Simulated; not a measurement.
# O3Sn2Mn2, PBE: a self-consistent calculation at fixed positions

Program: an electronic-structure code (development build), plane waves with its own PAW datasets. The cell is a known structure type with other elements put in, at an estimated volume. It was generated, and needn't be a real material.

## Input

Lengths are in Å, energies in eV and positions fractional. Keys for the starting density, mixing and convergence are left out.

```yaml
crystal:
  lattice:
    - [2.61453216, 4.52850269, 0.0]
    - [-2.61453216, 4.52850269, 0.0]
    - [0.0, -3.01899945, 4.32490805]
  atoms:
    - { symbol: O, position: [0.0, 0.0, 0.5] }
    - { symbol: O, position: [0.5, 0.0, 0.5] }
    - { symbol: O, position: [0.0, 0.5, 0.5] }
    - { symbol: Sn, position: [0.2351, 0.2351, 0.7053] }
    - { symbol: Sn, position: [0.7649, 0.7649, 0.2947] }
    - { symbol: Mn, position: [0.0, 0.0, 0.0], spin: 4.5, spin_axis: [0.0, -0.57239, 0.81998] }
    - { symbol: Mn, position: [0.5, 0.5, 0.5], spin: -4.5, spin_axis: [0.0, -0.57239, 0.81998] }
kpoints:
  mp_grid: { grid: [4, 4, 4], shift: [0.0, 0.0, 0.5] }
magnetization:
  noncollinear: true
  spin_orbit: false
scf:
  occupations: { method: fermi_dirac, width: 0.0846 }
hamiltonian:
  pseudopotentials: { kind: paw }
  xc: pbe
basis:
  ecutwfc: 420
```

## Result

- Free energy: -21535.8417 eV per cell, -3076.5488 eV per atom (its zero depends on the PAW datasets)
- Energy extrapolated to zero smearing: -21535.7962 eV per cell
- Valence electrons: 76
- k-points at the start of the run: 10
- Spin: spinor wavefunctions
- Total spin moment of the cell: about (0.0, 5.0, -7.2) μB

Electrons near each atom are the smooth valence density's integral over a sphere (radii in Å: O 0.95, Sn 1.40, Mn 1.40). The spheres may overlap, only waves up to 11 Å⁻¹ are summed, and the values aren't ionic charges. The spin moments are the program's own, under a smooth weight round each atom that overlaps its neighbours', so an atom can show some of a neighbour's spin and they needn't add up to the total.

| Atom | Electrons | Spin moment (x, y, z), μB |
|---|---|---|
| O 1 | 6.07 | 0.00, 0.07, -0.10 |
| O 2 | 6.07 | 0.00, 0.07, -0.10 |
| O 3 | 6.07 | 0.00, 0.07, -0.10 |
| Sn 4 | 14.12 | 0.00, 0.01, -0.02 |
| Sn 5 | 14.12 | 0.00, 0.01, -0.02 |
| Mn 6 | 13.81 | 0.00, 2.19, -3.13 |
| Mn 7 | 13.82 | 0.00, 2.18, -3.13 |

Long-wave Fourier components of the smooth valence density, as its integral over the cell times exp(-iG·r), in electrons:

| h k l | d, Å | Re | Im |
|---|---|---|---|
| 0 0 1 | 4.325 | -21.0 | 0.00 |
| 1 0 0 | 4.276 | 6.99 | 0.00 |
| 1 1 -1 | 4.276 | 6.99 | 0.00 |
| 0 1 0 | 4.276 | 6.99 | 0.00 |
| 1 0 -1 | 3.713 | -0.63 | 0.00 |
| 1 1 0 | 3.713 | -0.63 | 0.00 |
| 0 1 -1 | 3.713 | -0.63 | 0.00 |
| 0 1 1 | 2.637 | 28.4 | 0.00 |
| 1 0 1 | 2.637 | 28.4 | 0.00 |
| 1 1 -2 | 2.637 | 28.4 | 0.00 |
| 1 -1 0 | 2.615 | 29.3 | 0.00 |
| 2 1 -1 | 2.615 | 29.3 | 0.00 |
| 1 2 -1 | 2.615 | 29.3 | 0.00 |
| 1 1 1 | 2.252 | 9.03 | 0.00 |

This state isn't known to be the ground state.
